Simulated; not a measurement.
# La3Tl4Li4, PBE: a self-consistent calculation at fixed positions

Program: an electronic-structure code (development build), plane waves with its own PAW datasets. The cell is a known structure type with other elements put in, then strained and with its atoms displaced. It was generated, and needn't be a real material.

## Input

Lengths are in Å, energies in eV and positions fractional. Keys for the starting density, mixing and convergence are left out.

```yaml
crystal:
  lattice:
    - [0.099979, 6.972888, 0.146756]
    - [5.155963, 0.06507, 0.006431]
    - [2.617282, 3.36022, -7.796059]
  atoms:
    - { symbol: La, position: [0.018605, 0.990429, 0.992965] }
    - { symbol: La, position: [0.376019, 0.85742, 0.262233] }
    - { symbol: La, position: [0.60572, 0.110484, 0.728745] }
    - { symbol: Tl, position: [0.670622, 0.538675, 0.992273] }
    - { symbol: Tl, position: [0.31612, 0.515811, 0.003871] }
    - { symbol: Tl, position: [0.208839, 0.237813, 0.558853] }
    - { symbol: Tl, position: [0.763188, 0.796101, 0.420069] }
    - { symbol: Li, position: [0.656188, 0.353218, 0.336099] }
    - { symbol: Li, position: [0.052523, 0.349346, 0.311366] }
    - { symbol: Li, position: [0.38736, 0.692393, 0.634614] }
    - { symbol: Li, position: [0.997842, 0.635407, 0.674082] }
kpoints:
  mp_grid: { grid: [3, 4, 3], shift: [0.0, 0.5, 0.5] }
magnetization:
  spin_polarized: false
scf:
  occupations: { method: fermi_dirac }
  lower_state_search: "off"
hamiltonian:
  pseudopotentials: { kind: paw }
  xc: pbe
basis:
  ecutwfc: 420
```

## Result

- Free energy: -65347.4839 eV per cell, -5940.6804 eV per atom (its zero depends on the PAW datasets)
- Energy extrapolated to zero smearing: -65347.3081 eV per cell
- Valence electrons: 97
- k-points at the start of the run: 18
- Spin: not polarised

Electrons near each atom are the smooth valence density's integral over a sphere (radii in Å: La 1.40, Tl 1.40, Li 1.40). The spheres may overlap, only waves up to 11 Å⁻¹ are summed, and the values aren't ionic charges.

| Atom | Electrons |
|---|---|
| La 1 | 8.16 |
| La 2 | 8.18 |
| La 3 | 8.17 |
| Tl 4 | 11.54 |
| Tl 5 | 11.60 |
| Tl 6 | 11.38 |
| Tl 7 | 11.38 |
| Li 8 | 2.71 |
| Li 9 | 2.76 |
| Li 10 | 2.79 |
| Li 11 | 2.64 |

Long-wave Fourier components of the smooth valence density, as its integral over the cell times exp(-iG·r), in electrons:

| h k l | d, Å | Re | Im |
|---|---|---|---|
| 0 0 1 | 7.868 | 4.03 | -1.18 |
| 1 0 0 | 6.470 | -8.72 | -2.18 |
| 1 0 1 | 6.275 | -3.78 | -1.03 |
| 0 1 0 | 4.901 | -4.28 | 4.72 |
| 0 1 1 | 4.896 | -2.84 | 4.83 |
| 1 0 -1 | 4.276 | -4.74 | -0.75 |
| 1 1 1 | 4.198 | 17.0 | -1.91 |
| 1 0 2 | 4.110 | -8.54 | -2.11 |
| 1 -1 0 | 4.091 | 17.2 | 5.35 |
| 0 0 2 | 3.934 | 19.3 | 1.29 |
| 1 1 0 | 3.745 | -4.08 | -1.72 |
| 0 1 -1 | 3.680 | -20.9 | 3.24 |
| 0 1 2 | 3.673 | -22.5 | 2.31 |
| 1 -1 -1 | 3.664 | -0.42 | -1.31 |

This state isn't known to be the ground state.
